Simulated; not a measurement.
# Ag2K2Te2, PBE: a self-consistent calculation at fixed positions

Program: an electronic-structure code (development build), plane waves with its own PAW datasets. The cell is a known structure type with other elements put in, at an estimated volume. It was generated, and needn't be a real material.

## Input

Lengths are in Å, energies in eV and positions fractional. Keys for the starting density, mixing and convergence are left out.

```yaml
crystal:
  lattice:
    - [2.273432, 3.937696, 0.0]
    - [-2.273432, 3.937696, 0.0]
    - [0.0, 0.0, 10.143786]
  atoms:
    - { symbol: Ag, position: [0.3333, 0.3334, 0.75] }
    - { symbol: Ag, position: [0.6666, 0.6667, 0.25] }
    - { symbol: K, position: [0.0, 0.0, 0.0] }
    - { symbol: K, position: [0.0, 0.0, 0.5] }
    - { symbol: Te, position: [0.3333, 0.3334, 0.25] }
    - { symbol: Te, position: [0.6666, 0.6667, 0.75] }
kpoints:
  mp_grid: { grid: [5, 5, 2], shift: [0.0, 0.0, 0.0] }
magnetization:
  spin_polarized: false
scf:
  occupations: { method: fermi_dirac }
  lower_state_search: "off"
hamiltonian:
  pseudopotentials: { kind: paw }
  xc: pbe
basis:
  ecutwfc: 420
```

## Result

- Free energy: -32220.0866 eV per cell, -5370.0144 eV per atom (its zero depends on the PAW datasets)
- Energy extrapolated to zero smearing: -32220.0843 eV per cell
- Valence electrons: 88
- k-points at the start of the run: 18
- Spin: not polarised

Electrons near each atom are the smooth valence density's integral over a sphere (radii in Å: Ag 1.40, K 1.40, Te 1.40). The spheres may overlap, only waves up to 11 Å⁻¹ are summed, and the values aren't ionic charges.

| Atom | Electrons |
|---|---|
| Ag 1 | 18.22 |
| Ag 2 | 18.22 |
| K 3 | 7.84 |
| K 4 | 7.84 |
| Te 5 | 14.28 |
| Te 6 | 14.28 |

Long-wave Fourier components of the smooth valence density, as the integral over the cell of the density times exp(-iG·r), in electrons:

| h k l | d, Å | Re | Im |
|---|---|---|---|
| 0 0 2 | 5.072 | -44.7 | 0.00 |
| 0 1 0 | 3.938 | -14.0 | 0.01 |
| 1 0 0 | 3.938 | -14.0 | -0.01 |
| 1 1 0 | 3.938 | -14.0 | 0.00 |
| 0 1 1 | 3.671 | 5.67 | 0.00 |
| 0 1 -1 | 3.671 | -5.67 | 0.00 |
| 1 0 1 | 3.671 | 5.67 | 0.00 |
| 1 0 -1 | 3.671 | -5.67 | 0.00 |
| 1 1 1 | 3.671 | -5.68 | 0.00 |
| 1 1 -1 | 3.671 | 5.68 | 0.00 |
| 0 1 2 | 3.110 | 33.1 | -0.01 |
| 0 1 -2 | 3.110 | 33.1 | -0.01 |
| 1 0 2 | 3.110 | 33.1 | 0.01 |
| 1 0 -2 | 3.110 | 33.1 | 0.01 |

This state isn't known to be the ground state.
